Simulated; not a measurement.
# CoC2N2S2, a composed functional: a self-consistent calculation at fixed positions

Program: an electronic-structure code (development build), plane waves with its own PAW datasets. The cell matches entry 4330304 of the Crystallography Open Database, at 0.983 times its volume per atom.

## Input

Lengths are in Å, energies in eV and positions fractional. Keys for the starting density, mixing and convergence are left out.

```yaml
crystal:
  lattice:
    - [0.0, 3.704083, 0.0]
    - [5.268143, -1.852041, 0.0]
    - [1.675808, 0.0, -5.897821]
  atoms:
    - { symbol: Co, position: [0.0, 0.0, 0.0] }
    - { symbol: C, position: [0.76443, 0.52886, 0.78138] }
    - { symbol: C, position: [0.23557, 0.47114, 0.21862] }
    - { symbol: "N", position: [0.86195, 0.7239, 0.82706] }
    - { symbol: "N", position: [0.13805, 0.2761, 0.17294] }
    - { symbol: S, position: [0.61852, 0.23704, 0.73194] }
    - { symbol: S, position: [0.38148, 0.76296, 0.26806] }
kpoints:
  mp_grid: { grid: [4, 2, 2], shift: [0, 0, 0] }
magnetization:
  spin_polarized: false
scf:
  occupations: { method: fermi_dirac, width: 0.141 }
hamiltonian:
  pseudopotentials: { kind: paw }
  xc: { preset: r2scan0, exx: 0.064 }
basis:
  ecutwfc: 500
```

## Result

The hybrid ran on the mesh above. Its free energy and density were then corrected to a 5×4×3 mesh, by adding the change that an r2SCAN run showed between the two meshes.

- Free energy: -8212.9457 eV per cell, -1173.2780 eV per atom (its zero depends on the PAW datasets)
- Valence electrons: 47
- k-points at the start of the run: 12
- Spin: not polarised

Electrons near each atom are the smooth valence density's integral over a sphere (radii in Å: Co 1.39, C 1.06, N 1.02, S 1.32). The spheres may overlap, only waves up to 11 Å⁻¹ are summed, and the values aren't ionic charges.

| Atom | Electrons |
|---|---|
| Co 1 | 16.49 |
| C 2 | 4.97 |
| C 3 | 4.97 |
| N 4 | 5.43 |
| N 5 | 5.43 |
| S 6 | 5.65 |
| S 7 | 5.65 |

Long-wave Fourier components of the smooth valence density, as its integral over the cell times exp(-iG·r), in electrons:

| h k l | d, Å | Re | Im |
|---|---|---|---|
| 0 0 1 | 5.898 | 19.9 | 0.00 |
| 0 1 0 | 5.067 | 8.07 | 0.00 |
| 0 1 1 | 4.499 | 12.5 | 0.00 |
| 1 0 0 | 3.479 | 14.0 | 0.00 |
| 1 -1 0 | 3.479 | 14.0 | 0.00 |
| 0 1 -1 | 3.410 | 12.8 | 0.00 |
| 1 0 1 | 3.128 | 2.50 | 0.00 |
| 1 -1 -1 | 3.128 | 2.50 | 0.00 |
| 0 0 2 | 2.949 | -0.06 | 0.00 |
| 0 1 2 | 2.919 | 9.79 | 0.00 |
| 1 0 -1 | 2.881 | 26.3 | 0.00 |
| 1 -1 1 | 2.881 | 26.3 | 0.00 |
| 0 2 1 | 2.600 | 13.9 | 0.00 |
| 0 2 0 | 2.534 | 5.44 | 0.00 |

This state isn't known to be the ground state.
